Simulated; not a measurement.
# ThGa2, r2SCAN: a self-consistent calculation at fixed positions

Program: an electronic-structure code (development build), plane waves with its own PAW datasets. The cell is a known structure type with other elements put in, at an estimated volume. It was generated, and needn't be a real material.

## Input

Lengths are in Å, energies in eV and positions fractional. Keys for the starting density, mixing and convergence are left out.

```yaml
crystal:
  lattice:
    - [4.254824, 0.0, 0.0]
    - [-2.127412, 3.684789, 0.0]
    - [0.0, 0.0, 4.095585]
  atoms:
    - { symbol: Th, position: [0.0, 0.0, 0.0] }
    - { symbol: Ga, position: [0.3333, 0.6667, 0.5] }
    - { symbol: Ga, position: [0.6666, 0.3333, 0.5] }
kpoints:
  mp_grid: { grid: [5, 5, 5], shift: [0.0, 0.0, 0.0] }
magnetization:
  spin_polarized: false
scf:
  occupations: { method: fermi_dirac, width: 0.0394 }
  lower_state_search: "off"
hamiltonian:
  pseudopotentials: { kind: paw }
  xc: r2scan
basis:
  ecutwfc: 500
```

## Result

- Free energy: -20827.2471 eV per cell, -6942.4157 eV per atom (its zero depends on the PAW datasets)
- Energy extrapolated to zero smearing: -20827.2454 eV per cell
- Valence electrons: 38
- k-points at the start of the run: 27
- Spin: not polarised

Electrons near each atom are the smooth valence density's integral over a sphere (radii in Å: Th 1.40, Ga 1.40). The spheres may overlap, only waves up to 11 Å⁻¹ are summed, and the values aren't ionic charges.

| Atom | Electrons |
|---|---|
| Th 1 | 8.51 |
| Ga 2 | 12.42 |
| Ga 3 | 12.42 |

Long-wave Fourier components of the smooth valence density, as its integral over the cell times exp(-iG·r), in electrons:

| h k l | d, Å | Re | Im |
|---|---|---|---|
| 0 0 1 | 4.096 | -14.8 | 0.00 |
| 0 1 0 | 3.685 | -4.76 | 0.00 |
| 1 0 0 | 3.685 | -4.77 | 0.00 |
| 1 -1 0 | 3.685 | -4.77 | 0.00 |
| 0 1 1 | 2.739 | 11.6 | 0.00 |
| 0 1 -1 | 2.739 | 11.6 | 0.00 |
| 1 0 1 | 2.739 | 11.6 | 0.00 |
| 1 0 -1 | 2.739 | 11.6 | 0.00 |
| 1 -1 1 | 2.739 | 11.6 | 0.00 |
| 1 -1 -1 | 2.739 | 11.6 | 0.00 |
| 1 1 0 | 2.127 | 15.9 | 0.00 |
| 1 -2 0 | 2.127 | 15.9 | 0.00 |
| 2 -1 0 | 2.127 | 15.9 | 0.01 |
| 0 0 2 | 2.048 | 15.2 | 0.00 |

This state isn't known to be the ground state.
